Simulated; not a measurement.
# Si2Cl2Er, PBE0: a self-consistent calculation at fixed positions

Program: an electronic-structure code (development build), plane waves with its own PAW datasets. The cell is a known structure type with other elements put in, at an estimated volume. It was generated, and needn't be a real material.

## Input

Lengths are in Å, energies in eV and positions fractional. Keys for the starting density, mixing and convergence are left out.

```yaml
crystal:
  lattice:
    - [0.0, 4.362674, 0.0]
    - [4.362674, 0.0, 0.0]
    - [2.181337, 2.181337, -5.316806]
  atoms:
    - { symbol: Si, position: [0.378, 0.378, 0.244] }
    - { symbol: Si, position: [0.622, 0.622, 0.756] }
    - { symbol: Cl, position: [0.75, 0.25, 0.5] }
    - { symbol: Cl, position: [0.25, 0.75, 0.5] }
    - { symbol: Er, position: [0.0, 0.0, 0.0] }
kpoints:
  mp_grid: { grid: [3, 3, 2], shift: [0, 0, 0] }
magnetization:
  spin_polarized: false
scf:
  occupations: { method: gaussian, width: 0.1404 }
hamiltonian:
  pseudopotentials: { kind: paw }
  xc: pbe0
basis:
  ecutwfc: 420
```

## Result

The hybrid ran on the mesh above. Its free energy and density were then corrected to a 5×5×4 mesh, by adding the change that a PBE run showed between the two meshes.

- Free energy: -15514.6457 eV per cell, -3102.9291 eV per atom (its zero depends on the PAW datasets)
- Valence electrons: 44
- k-points at the start of the run: 8
- Spin: not polarised

Electrons near each atom are the smooth valence density's integral over a sphere (radii in Å: Si 1.40, Cl 1.28, Er 1.40). The spheres may overlap, only waves up to 11 Å⁻¹ are summed, and the values aren't ionic charges.

| Atom | Electrons |
|---|---|
| Si 1 | 3.06 |
| Si 2 | 3.06 |
| Cl 3 | 6.32 |
| Cl 4 | 6.32 |
| Er 5 | 19.95 |

Long-wave Fourier components of the smooth valence density, as its integral over the cell times exp(-iG·r), in electrons:

| h k l | d, Å | Re | Im |
|---|---|---|---|
| 0 0 1 | 5.317 | 8.06 | 0.00 |
| 0 1 0 | 4.036 | 14.2 | 0.00 |
| 0 1 1 | 4.036 | 14.2 | 0.00 |
| 1 0 0 | 4.036 | 14.2 | 0.00 |
| 1 0 1 | 4.036 | 14.2 | 0.00 |
| 1 1 1 | 3.085 | 9.72 | 0.00 |
| 1 -1 0 | 3.085 | 9.72 | 0.00 |
| 0 1 2 | 2.751 | 14.7 | 0.00 |
| 0 1 -1 | 2.751 | 14.7 | 0.00 |
| 1 0 2 | 2.751 | 14.7 | 0.00 |
| 1 0 -1 | 2.751 | 14.7 | 0.00 |
| 1 1 0 | 2.668 | 19.4 | 0.00 |
| 1 1 2 | 2.668 | 19.4 | 0.00 |
| 1 -1 1 | 2.668 | 19.4 | 0.00 |

A later search on this cell and these settings reached a lower state, so the state above isn't the ground state.
